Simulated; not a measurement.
# K8P6, r2SCAN: a self-consistent calculation at fixed positions

Program: an electronic-structure code (development build), plane waves with its own PAW datasets. The cell matches entry 1539579 of the Crystallography Open Database, at 0.970 times its volume per atom.

## Input

Lengths are in Å, energies in eV and positions fractional. Keys for the starting density, mixing and convergence are left out.

```yaml
crystal:
  lattice:
    - [2.49885783, 5.54163422, 0.0]
    - [2.49885783, -5.54163422, 0.0]
    - [0.0, 0.0, -14.63779349]
  atoms:
    - { symbol: K, position: [0.4805, 0.5195, 0.75] }
    - { symbol: K, position: [0.5195, 0.4805, 0.25] }
    - { symbol: K, position: [0.1922, 0.8078, 0.61037] }
    - { symbol: K, position: [0.8078, 0.1922, 0.11037] }
    - { symbol: K, position: [0.8078, 0.1922, 0.38963] }
    - { symbol: K, position: [0.1922, 0.8078, 0.88963] }
    - { symbol: P, position: [0.8847, 0.1153, 0.87657] }
    - { symbol: P, position: [0.1153, 0.8847, 0.37657] }
    - { symbol: P, position: [0.1153, 0.8847, 0.12343] }
    - { symbol: P, position: [0.8847, 0.1153, 0.62343] }
    - { symbol: K, position: [0.5, 0.5, 0.5] }
    - { symbol: K, position: [0.5, 0.5, 0.0] }
    - { symbol: P, position: [0.7844, 0.2156, 0.75] }
    - { symbol: P, position: [0.2156, 0.7844, 0.25] }
kpoints:
  mp_grid: { grid: [4, 4, 2], shift: [0.5, 0.5, 0.0] }
magnetization:
  spin_polarized: false
scf:
  occupations: { method: fermi_dirac }
hamiltonian:
  pseudopotentials: { kind: paw }
  xc: r2scan
basis:
  ecutwfc: 500
```

## Result

- Free energy: -16902.1226 eV per cell, -1207.2945 eV per atom (its zero depends on the PAW datasets)
- Energy extrapolated to zero smearing: -16902.0450 eV per cell
- Valence electrons: 102
- k-points at the start of the run: 12
- Spin: not polarised

Electrons near each atom are the smooth valence density's integral over a sphere (radii in Å: K 1.40, P 1.39). The spheres may overlap, only waves up to 11 Å⁻¹ are summed, and the values aren't ionic charges.

| Atom | Electrons |
|---|---|
| K 1 | 7.88 |
| K 2 | 7.88 |
| K 3 | 7.86 |
| K 4 | 7.86 |
| K 5 | 7.86 |
| K 6 | 7.86 |
| P 7 | 4.54 |
| P 8 | 4.54 |
| P 9 | 4.54 |
| P 10 | 4.54 |
| K 11 | 7.85 |
| K 12 | 7.85 |
| P 13 | 4.72 |
| P 14 | 4.72 |

Long-wave Fourier components of the smooth valence density, as its integral over the cell times exp(-iG·r), in electrons:

| h k l | d, Å | Re | Im |
|---|---|---|---|
| 0 0 2 | 7.319 | -2.54 | 0.00 |
| 1 -1 0 | 5.542 | 1.84 | 0.00 |
| 1 -1 1 | 5.183 | -4.91 | 0.00 |
| 1 -1 -1 | 5.183 | 4.91 | 0.00 |
| 0 1 0 | 4.556 | -5.40 | 0.00 |
| 1 0 0 | 4.556 | -5.40 | 0.00 |
| 1 -1 2 | 4.418 | 2.37 | 0.00 |
| 1 -1 -2 | 4.418 | 2.37 | 0.00 |
| 0 1 1 | 4.350 | -5.12 | 0.00 |
| 0 1 -1 | 4.350 | 5.12 | 0.00 |
| 1 0 1 | 4.350 | 5.12 | 0.00 |
| 1 0 -1 | 4.350 | -5.12 | 0.00 |
| 0 1 2 | 3.868 | 0.69 | 0.00 |
| 0 1 -2 | 3.868 | 0.69 | 0.00 |

This state isn't known to be the ground state.
